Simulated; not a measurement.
# S8Sc4Hg2, PBE: a self-consistent calculation at fixed positions

Program: an electronic-structure code (development build), plane waves with its own PAW datasets. The cell is a slab in vacuum. It was generated, and needn't be a real material.

## Input

Lengths are in Å, energies in eV and positions fractional. Keys for the starting density, mixing and convergence are left out.

```yaml
crystal:
  lattice:
    - [7.727512, 0.0, 0.0]
    - [4.113854, 6.509394, 0.0]
    - [0.0, 0.0, 14.533928]
  atoms:
    - { symbol: S, position: [0.434231, 0.453455, 0.084088] }
    - { symbol: S, position: [0.93368, 0.940869, 0.08643] }
    - { symbol: S, position: [0.443084, 0.937022, 0.082943] }
    - { symbol: S, position: [0.603209, 0.131273, 0.301979] }
    - { symbol: S, position: [0.596365, 0.625054, 0.296268] }
    - { symbol: S, position: [0.08219, 0.131238, 0.298852] }
    - { symbol: S, position: [0.923493, 0.454965, 0.080149] }
    - { symbol: S, position: [0.098646, 0.632452, 0.30189] }
    - { symbol: Sc, position: [0.756878, 0.79338, 0.193511] }
    - { symbol: Sc, position: [0.913043, 0.979977, 0.411855] }
    - { symbol: Sc, position: [0.767771, 0.283627, 0.19339] }
    - { symbol: Sc, position: [0.259525, 0.79662, 0.191334] }
    - { symbol: Hg, position: [0.252199, 0.307718, 0.350621] }
    - { symbol: Hg, position: [0.270676, 0.273872, 0.026152] }
kpoints:
  mp_grid: { grid: [3, 3, 1], shift: [0.5, 0.0, 0.0] }
magnetization:
  spin_polarized: false
scf:
  occupations: { method: fermi_dirac }
  lower_state_search: "off"
hamiltonian:
  pseudopotentials: { kind: paw }
  xc: pbe
basis:
  ecutwfc: 420
```

## Result

- Free energy: -43398.5652 eV per cell, -3099.8975 eV per atom (its zero depends on the PAW datasets)
- Energy extrapolated to zero smearing: -43398.4538 eV per cell
- Valence electrons: 132
- k-points at the start of the run: 5
- Spin: not polarised

Electrons near each atom are the smooth valence density's integral over a sphere (radii in Å: S 1.32, Sc 1.40, Hg 1.40). The spheres may overlap, only waves up to 11 Å⁻¹ are summed, and the values aren't ionic charges.

| Atom | Electrons |
|---|---|
| S 1 | 5.23 |
| S 2 | 5.22 |
| S 3 | 5.33 |
| S 4 | 5.39 |
| S 5 | 5.27 |
| S 6 | 5.36 |
| S 7 | 5.24 |
| S 8 | 5.46 |
| Sc 9 | 9.37 |
| Sc 10 | 9.32 |
| Sc 11 | 9.41 |
| Sc 12 | 9.39 |
| Hg 13 | 18.77 |
| Hg 14 | 18.67 |

Long-wave Fourier components of the smooth valence density, as its integral over the cell times exp(-iG·r), in electrons:

| h k l | d, Å | Re | Im |
|---|---|---|---|
| 0 0 1 | 14.534 | 23.4 | -88.3 |
| 0 0 2 | 7.267 | -12.5 | -4.73 |
| 1 1 0 | 6.756 | -16.6 | 13.9 |
| 1 0 0 | 6.532 | 6.14 | -20.0 |
| 0 1 0 | 6.509 | 2.84 | -23.2 |
| 1 1 1 | 6.127 | -3.95 | -2.38 |
| 1 1 -1 | 6.127 | -16.1 | -8.30 |
| 1 0 1 | 5.958 | -13.5 | -11.6 |
| 1 0 -1 | 5.958 | -3.49 | -2.75 |
| 0 1 1 | 5.941 | -12.4 | -6.47 |
| 0 1 -1 | 5.941 | 1.28 | -2.26 |
| 1 1 2 | 4.948 | -25.7 | -1.71 |
| 1 1 -2 | 4.948 | -3.10 | 15.4 |
| 1 0 2 | 4.858 | 12.1 | -8.40 |

This state isn't known to be the ground state.
